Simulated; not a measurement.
# Ce2AsBr6, r2SCAN: a self-consistent calculation at fixed positions

Program: an electronic-structure code (development build), plane waves with its own PAW datasets. The cell is a known structure type with other elements put in, at an estimated volume. It was generated, and needn't be a real material.

## Input

Lengths are in Å, energies in eV and positions fractional. Keys for the starting density, mixing and convergence are left out.

```yaml
crystal:
  lattice:
    - [0.0, 5.082097, 5.082097]
    - [5.082097, 0.0, 5.082097]
    - [5.082097, 5.082097, 0.0]
  atoms:
    - { symbol: Ce, position: [0.25, 0.25, 0.25] }
    - { symbol: Ce, position: [0.75, 0.75, 0.75] }
    - { symbol: As, position: [0.0, 0.0, 0.0] }
    - { symbol: Br, position: [0.756, 0.244, 0.244] }
    - { symbol: Br, position: [0.244, 0.756, 0.244] }
    - { symbol: Br, position: [0.244, 0.756, 0.756] }
    - { symbol: Br, position: [0.756, 0.244, 0.756] }
    - { symbol: Br, position: [0.244, 0.244, 0.756] }
    - { symbol: Br, position: [0.756, 0.756, 0.244] }
kpoints:
  mp_grid: { grid: [3, 3, 3], shift: [0.0, 0.0, 0.0] }
magnetization:
  spin_polarized: false
scf:
  occupations: { method: fermi_dirac }
  lower_state_search: standard
hamiltonian:
  pseudopotentials: { kind: paw }
  xc: r2scan
basis:
  ecutwfc: 500
```

## Result

- Free energy: -34807.2280 eV per cell, -3867.4698 eV per atom (its zero depends on the PAW datasets)
- Energy extrapolated to zero smearing: -34806.8157 eV per cell
- Valence electrons: 81
- k-points at the start of the run: 14 (the crystal's symmetry wasn't imposed)
- Spin: not polarised

Electrons near each atom are the smooth valence density's integral over a sphere (radii in Å: Ce 1.40, As 1.40, Br 1.40). The spheres may overlap, only waves up to 11 Å⁻¹ are summed, and the values aren't ionic charges.

| Atom | Electrons |
|---|---|
| Ce 1 | 9.26 |
| Ce 2 | 9.26 |
| As 3 | 14.21 |
| Br 4 | 6.15 |
| Br 5 | 6.15 |
| Br 6 | 6.15 |
| Br 7 | 6.15 |
| Br 8 | 6.15 |
| Br 9 | 6.15 |

Long-wave Fourier components of the smooth valence density, as its integral over the cell times exp(-iG·r), in electrons:

| h k l | d, Å | Re | Im |
|---|---|---|---|
| 0 0 1 | 5.868 | 14.4 | 0.00 |
| 0 1 0 | 5.868 | 14.4 | 0.00 |
| 1 0 0 | 5.868 | 14.4 | 0.00 |
| 1 1 1 | 5.868 | 14.4 | 0.00 |
| 0 1 1 | 5.082 | 6.82 | 0.00 |
| 1 0 1 | 5.082 | 6.82 | 0.00 |
| 1 1 0 | 5.082 | 6.82 | 0.00 |
| 0 1 -1 | 3.594 | 15.3 | 0.00 |
| 1 0 -1 | 3.594 | 15.3 | 0.00 |
| 1 1 2 | 3.594 | 15.3 | 0.00 |
| 1 -1 0 | 3.594 | 15.3 | 0.00 |
| 1 2 1 | 3.594 | 15.3 | 0.00 |
| 2 1 1 | 3.594 | 15.3 | 0.00 |
| 0 1 2 | 3.065 | 9.85 | 0.00 |

This state isn't known to be the ground state.
